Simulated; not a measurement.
# Ru2N2, r2SCAN +U: a self-consistent calculation at fixed positions

Program: an electronic-structure code (development build), plane waves with its own PAW datasets. The cell is a known structure type with other elements put in, at an estimated volume. It was generated, and needn't be a real material.

## Input

Lengths are in Å, energies in eV and positions fractional. Keys for the starting density, mixing and convergence are left out.

```yaml
crystal:
  lattice:
    - [4.25059173, 2.12529587, 2.12529587]
    - [2.12529587, 4.25059173, 2.12529587]
    - [2.12529587, 2.12529587, 4.25059173]
  symmetry: { detect: false, time_reversal: true }
  atoms:
    - { symbol: Ru, position: [0.0, 0.0, 0.0], spin: 5.0 }
    - { symbol: Ru, position: [0.5, 0.5, 0.5], spin: 5.0 }
    - { symbol: "N", position: [0.25, 0.25, 0.25] }
    - { symbol: "N", position: [0.75, 0.75, 0.75] }
kpoints:
  mp_grid: { grid: [7, 7, 7], shift: [0.5, 0.5, 0.5] }
magnetization:
  spin_polarized: true
scf:
  occupations: { method: fermi_dirac }
hamiltonian:
  pseudopotentials: { kind: paw }
  xc: r2scan
  hubbard:
    projectors: all-electron-ortho-atomic
    sites: [{ species: Ru, l: d, u_eff: 2.81 }]
basis:
  ecutwfc: 500
```

## Result

- Free energy: -12543.4239 eV per cell, -3135.8560 eV per atom (its zero depends on the PAW datasets)
- Energy extrapolated to zero smearing: -12543.4022 eV per cell
- Valence electrons: 42
- k-points at the start of the run: 172
- Spin: collinear
- Total spin moment of the cell: about 2.3 μB

Electrons near each atom are the smooth valence density's integral over a sphere (radii in Å: Ru 1.40, N 1.02). The spheres may overlap, only waves up to 11 Å⁻¹ are summed, and the values aren't ionic charges. The spin moments are the program's own, from other spheres that don't overlap.

| Atom | Electrons | Spin moment, μB |
|---|---|---|
| Ru 1 | 15.55 | 0.78 |
| Ru 2 | 15.53 | 0.82 |
| N 3 | 5.07 | 0.14 |
| N 4 | 5.07 | 0.14 |

Long-wave Fourier components of the smooth valence density, as its integral over the cell times exp(-iG·r), in electrons:

| h k l | d, Å | Re | Im |
|---|---|---|---|
| 0 0 1 | 2.563 | 0.09 | 0.00 |
| 0 1 0 | 2.563 | 0.09 | 0.00 |
| 1 0 0 | 2.563 | 0.05 | 0.00 |
| 2 2 2 | 2.454 | 10.1 | 0.00 |
| 1 1 0 | 2.454 | 10.0 | 0.00 |
| 0 1 1 | 2.454 | 10.1 | 0.00 |
| 1 0 1 | 2.454 | 10.0 | 0.00 |
| 1 2 1 | 2.125 | 17.4 | 0.00 |
| 1 1 2 | 2.125 | 17.4 | 0.00 |
| 2 1 1 | 2.125 | 17.3 | 0.00 |
| 1 2 2 | 1.950 | -0.03 | 0.00 |
| 2 2 1 | 1.950 | -0.12 | 0.00 |
| 2 1 2 | 1.950 | -0.11 | 0.00 |
| 3 3 3 | 1.636 | -0.06 | 0.00 |

This state isn't known to be the ground state.
